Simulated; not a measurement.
# K2Cl6Pb, LDA with spin-orbit coupling: a self-consistent calculation at fixed positions

Program: an electronic-structure code (development build), plane waves with its own PAW datasets. The cell is a known structure type with other elements put in, at an estimated volume. It was generated, and needn't be a real material.

## Input

Lengths are in Å, energies in eV and positions fractional. Keys for the starting density, mixing and convergence are left out.

```yaml
crystal:
  lattice:
    - [0.0, 5.135385, 5.135385]
    - [5.135385, 0.0, 5.135385]
    - [5.135385, 5.135385, 0.0]
  atoms:
    - { symbol: K, position: [0.25, 0.25, 0.25] }
    - { symbol: K, position: [0.75, 0.75, 0.75] }
    - { symbol: Cl, position: [0.76, 0.24, 0.24] }
    - { symbol: Cl, position: [0.24, 0.76, 0.24] }
    - { symbol: Cl, position: [0.24, 0.76, 0.76] }
    - { symbol: Cl, position: [0.76, 0.24, 0.76] }
    - { symbol: Cl, position: [0.24, 0.24, 0.76] }
    - { symbol: Cl, position: [0.76, 0.76, 0.24] }
    - { symbol: Pb, position: [0.0, 0.0, 0.0] }
kpoints:
  mp_grid: { grid: [3, 3, 3], shift: [0.0, 0.0, 0.0] }
magnetization:
  noncollinear: true
  spin_orbit: true
scf:
  occupations: { method: fermi_dirac }
hamiltonian:
  pseudopotentials: { kind: paw_fr }
  xc: lda
basis:
  ecutwfc: 420
```

## Result

- Free energy: -20906.9202 eV per cell, -2322.9911 eV per atom (its zero depends on the PAW datasets)
- Energy extrapolated to zero smearing: -20906.9201 eV per cell
- Valence electrons: 74
- k-points at the start of the run: 4
- Spin: spinor wavefunctions, with every site's spin moment under 0.01 μB

Electrons near each atom are the smooth valence density's integral over a sphere (radii in Å: K 1.40, Cl 1.28, Pb 1.40). The spheres may overlap, only waves up to 11 Å⁻¹ are summed, and the values aren't ionic charges.

| Atom | Electrons |
|---|---|
| K 1 | 7.76 |
| K 2 | 7.76 |
| Cl 3 | 6.17 |
| Cl 4 | 6.17 |
| Cl 5 | 6.17 |
| Cl 6 | 6.17 |
| Cl 7 | 6.17 |
| Cl 8 | 6.17 |
| Pb 9 | 12.19 |

Long-wave Fourier components of the smooth valence density, as its integral over the cell times exp(-iG·r), in electrons:

| h k l | d, Å | Re | Im |
|---|---|---|---|
| 0 0 1 | 5.930 | 13.7 | 0.00 |
| 0 1 0 | 5.930 | 13.7 | 0.00 |
| 1 0 0 | 5.930 | 13.7 | 0.00 |
| 1 1 1 | 5.930 | 13.7 | 0.00 |
| 0 1 1 | 5.135 | 8.04 | 0.00 |
| 1 0 1 | 5.135 | 8.04 | 0.00 |
| 1 1 0 | 5.135 | 8.04 | 0.00 |
| 0 1 -1 | 3.631 | 11.7 | 0.00 |
| 1 0 -1 | 3.631 | 11.7 | 0.00 |
| 1 1 2 | 3.631 | 11.7 | 0.00 |
| 1 2 1 | 3.631 | 11.7 | 0.00 |
| 1 -1 0 | 3.631 | 11.7 | 0.00 |
| 2 1 1 | 3.631 | 11.7 | 0.00 |
| 0 1 2 | 3.097 | 7.17 | 0.00 |

This state isn't known to be the ground state.
